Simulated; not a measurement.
# F6CsBr, PBE: a self-consistent calculation at fixed positions

Program: an electronic-structure code (development build), plane waves with its own PAW datasets. The cell is disordered. It was generated, and needn't be a real material.

## Input

Lengths are in Å, energies in eV and positions fractional. Keys for the starting density, mixing and convergence are left out.

```yaml
crystal:
  lattice:
    - [4.603271, 1.010177, -0.018556]
    - [0.577839, 6.227982, 0.187665]
    - [0.132474, -0.767001, 5.065348]
  atoms:
    - { symbol: F, position: [0.325522, 0.04459, 0.458185] }
    - { symbol: F, position: [0.078644, 0.94008, 0.672186] }
    - { symbol: F, position: [0.010793, 0.206155, 0.912292] }
    - { symbol: F, position: [0.34357, 0.992427, 0.084648] }
    - { symbol: F, position: [0.788431, 0.078382, 0.440205] }
    - { symbol: F, position: [0.958288, 0.301599, 0.576617] }
    - { symbol: Cs, position: [0.341486, 0.516942, 0.242618] }
    - { symbol: Br, position: [0.736712, 0.720327, 0.775553] }
kpoints:
  mp_grid: { grid: [4, 3, 4], shift: [0.5, 0.0, 0.0] }
magnetization:
  spin_polarized: false
scf:
  occupations: { method: fermi_dirac }
  lower_state_search: "off"
hamiltonian:
  pseudopotentials: { kind: paw }
  xc: pbe
total_charge: -1
basis:
  ecutwfc: 420
```

## Result

- Free energy: -13285.7806 eV per cell, -1660.7226 eV per atom (its zero depends on the PAW datasets)
- Energy extrapolated to zero smearing: -13285.6012 eV per cell
- Valence electrons: 59
- k-points at the start of the run: 24
- Spin: not polarised

Electrons near each atom are the smooth valence density's integral over a sphere (radii in Å: F 0.96, Cs 1.40, Br 1.40). The spheres may overlap, only waves up to 11 Å⁻¹ are summed, and the values aren't ionic charges.

| Atom | Electrons |
|---|---|
| F 1 | 6.48 |
| F 2 | 6.51 |
| F 3 | 6.51 |
| F 4 | 6.49 |
| F 5 | 6.51 |
| F 6 | 6.51 |
| Cs 7 | 6.73 |
| Br 8 | 5.89 |

Long-wave Fourier components of the smooth valence density, as its integral over the cell times exp(-iG·r), in electrons:

| h k l | d, Å | Re | Im |
|---|---|---|---|
| 0 1 0 | 5.920 | 17.1 | -8.68 |
| 0 0 1 | 5.088 | -8.76 | 3.86 |
| 1 0 0 | 4.489 | 9.69 | -6.17 |
| 1 1 0 | 4.254 | 2.59 | -15.4 |
| 0 1 -1 | 4.109 | -4.00 | 2.02 |
| 0 1 1 | 3.649 | -5.97 | 5.84 |
| 1 0 1 | 3.411 | -10.2 | 9.14 |
| 1 1 -1 | 3.366 | -11.9 | -4.55 |
| 1 0 -1 | 3.323 | 2.26 | -17.6 |
| 1 1 1 | 3.170 | 3.53 | -2.29 |
| 1 -1 0 | 3.146 | 1.00 | 3.68 |
| 0 2 0 | 2.960 | 8.02 | -4.27 |
| 1 2 0 | 2.912 | -7.24 | -8.80 |
| 1 -1 1 | 2.779 | 2.44 | 4.88 |

This state isn't known to be the ground state.
